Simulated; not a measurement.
# Ti2As2Te2, a composed functional: a self-consistent calculation at fixed positions

Program: an electronic-structure code (development build), plane waves with its own PAW datasets. The cell is strained, with displaced atoms. It was generated, and needn't be a real material.

## Input

Lengths are in Å, energies in eV and positions fractional. Keys for the starting density, mixing and convergence are left out.

```yaml
crystal:
  lattice:
    - [-0.008547, 5.533955, 0.035805]
    - [3.66199, -0.005818, 0.078891]
    - [1.685476, 2.720434, -6.357088]
  atoms:
    - { symbol: Ti, position: [0.105308, 0.596848, 0.763071] }
    - { symbol: Ti, position: [0.887212, 0.38739, 0.227815] }
    - { symbol: As, position: [0.263895, 0.999312, 0.00353] }
    - { symbol: As, position: [0.736776, 0.006394, 0.009164] }
    - { symbol: Te, position: [0.291982, 0.295032, 0.423976] }
    - { symbol: Te, position: [0.698617, 0.702736, 0.583461] }
kpoints:
  mp_grid: { grid: [2, 3, 2], shift: [0, 0, 0] }
magnetization:
  spin_polarized: false
scf:
  occupations: { method: gaussian, width: 0.0366 }
hamiltonian:
  pseudopotentials: { kind: paw }
  xc: { preset: r2scan0, exx: 0.172 }
basis:
  ecutwfc: 500
```

## Result

The hybrid ran on the mesh above. Its free energy and density were then corrected to a 4×5×3 mesh, by adding the change that an r2SCAN run showed between the two meshes.

- Free energy: -28728.2451 eV per cell, -4788.0409 eV per atom (its zero depends on the PAW datasets)
- Valence electrons: 86
- k-points at the start of the run: 8
- Spin: not polarised

Electrons near each atom are the smooth valence density's integral over a sphere (radii in Å: Ti 1.40, As 1.40, Te 1.40). The spheres may overlap, only waves up to 11 Å⁻¹ are summed, and the values aren't ionic charges.

| Atom | Electrons |
|---|---|
| Ti 1 | 10.68 |
| Ti 2 | 10.70 |
| As 3 | 14.04 |
| As 4 | 14.08 |
| Te 5 | 14.14 |
| Te 6 | 14.12 |

Long-wave Fourier components of the smooth valence density, as its integral over the cell times exp(-iG·r), in electrons:

| h k l | d, Å | Re | Im |
|---|---|---|---|
| 0 0 1 | 6.410 | 4.90 | -0.44 |
| 1 0 0 | 5.105 | 5.49 | 0.14 |
| 1 0 1 | 5.056 | 6.86 | 0.76 |
| 0 1 0 | 3.560 | 3.19 | -1.09 |
| 0 1 1 | 3.479 | 6.37 | -2.08 |
| 1 0 -1 | 3.404 | 4.05 | 0.76 |
| 1 0 2 | 3.360 | 2.77 | -0.94 |
| 0 0 2 | 3.205 | 16.8 | -3.02 |
| 1 -1 0 | 3.057 | 2.35 | 0.80 |
| 1 1 1 | 3.047 | 3.71 | -1.19 |
| 0 1 -1 | 2.841 | 39.1 | 0.94 |
| 1 1 0 | 2.800 | -18.9 | -0.74 |
| 1 -1 1 | 2.791 | -19.0 | 0.06 |
| 2 0 1 | 2.767 | 11.8 | 2.47 |

This state isn't known to be the ground state.
